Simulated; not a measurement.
# Ge2Sc2F8, a composed functional: a self-consistent calculation at fixed positions

Program: an electronic-structure code (development build), plane waves with its own PAW datasets. The cell is a known structure type with other elements put in, at an estimated volume. It was generated, and needn't be a real material.

## Input

Lengths are in Å, energies in eV and positions fractional. Keys for the starting density, mixing and convergence are left out.

```yaml
crystal:
  lattice:
    - [-3.650604, 3.650604, 3.301435]
    - [3.650604, -3.650604, 3.301435]
    - [3.650604, 3.650604, -3.301435]
  atoms:
    - { symbol: Ge, position: [0.625, 0.375, 0.25] }
    - { symbol: Ge, position: [0.375, 0.625, 0.75] }
    - { symbol: Sc, position: [0.125, 0.875, 0.25] }
    - { symbol: Sc, position: [0.875, 0.125, 0.75] }
    - { symbol: F, position: [0.8038, 0.7467, 0.4429] }
    - { symbol: F, position: [0.7467, 0.8038, 0.9429] }
    - { symbol: F, position: [0.8038, 0.3609, 0.0571] }
    - { symbol: F, position: [0.3609, 0.8038, 0.5571] }
    - { symbol: F, position: [0.1962, 0.6391, 0.9429] }
    - { symbol: F, position: [0.2533, 0.1962, 0.0571] }
    - { symbol: F, position: [0.1962, 0.2533, 0.5571] }
    - { symbol: F, position: [0.6391, 0.1962, 0.4429] }
kpoints:
  mp_grid: { grid: [4, 4, 4], shift: [0.5, 0.5, 0.5] }
magnetization:
  spin_polarized: false
scf:
  occupations: { method: fermi_dirac }
  lower_state_search: "off"
hamiltonian:
  pseudopotentials: { kind: paw }
  xc: { exchange: r2scan, correlation: pbesol }
total_charge: 1
basis:
  ecutwfc: 500
```

## Result

- Free energy: -19407.1953 eV per cell, -1617.2663 eV per atom (its zero depends on the PAW datasets)
- Energy extrapolated to zero smearing: -19407.0379 eV per cell
- Valence electrons: 105
- k-points at the start of the run: 11
- Spin: not polarised

Electrons near each atom are the smooth valence density's integral over a sphere (radii in Å: Ge 1.40, Sc 1.40, F 0.96). The spheres may overlap, only waves up to 11 Å⁻¹ are summed, and the values aren't ionic charges.

| Atom | Electrons |
|---|---|
| Ge 1 | 13.97 |
| Ge 2 | 13.97 |
| Sc 3 | 9.14 |
| Sc 4 | 9.14 |
| F 5 | 6.78 |
| F 6 | 6.78 |
| F 7 | 6.78 |
| F 8 | 6.78 |
| F 9 | 6.78 |
| F 10 | 6.78 |
| F 11 | 6.78 |
| F 12 | 6.78 |

Long-wave Fourier components of the smooth valence density, as its integral over the cell times exp(-iG·r), in electrons:

| h k l | d, Å | Re | Im |
|---|---|---|---|
| 0 1 0 | 4.897 | -4.71 | 0.00 |
| 0 1 -1 | 4.897 | 4.71 | 0.00 |
| 1 0 0 | 4.897 | -4.71 | 0.00 |
| 1 0 -1 | 4.897 | -4.71 | 0.00 |
| 1 -1 -1 | 3.651 | 41.0 | 0.00 |
| 1 -1 1 | 3.651 | -41.0 | 0.00 |
| 0 1 1 | 2.927 | -17.3 | 0.00 |
| 1 0 1 | 2.927 | 17.3 | 0.00 |
| 1 0 -2 | 2.927 | 17.3 | 0.00 |
| 1 -2 0 | 2.927 | 17.3 | 0.00 |
| 1 -2 1 | 2.927 | 17.3 | 0.00 |
| 2 -1 0 | 2.927 | 17.3 | 0.00 |
| 2 -1 -1 | 2.927 | -17.3 | 0.00 |
| 0 1 -2 | 2.927 | 17.3 | 0.00 |

This state isn't known to be the ground state.
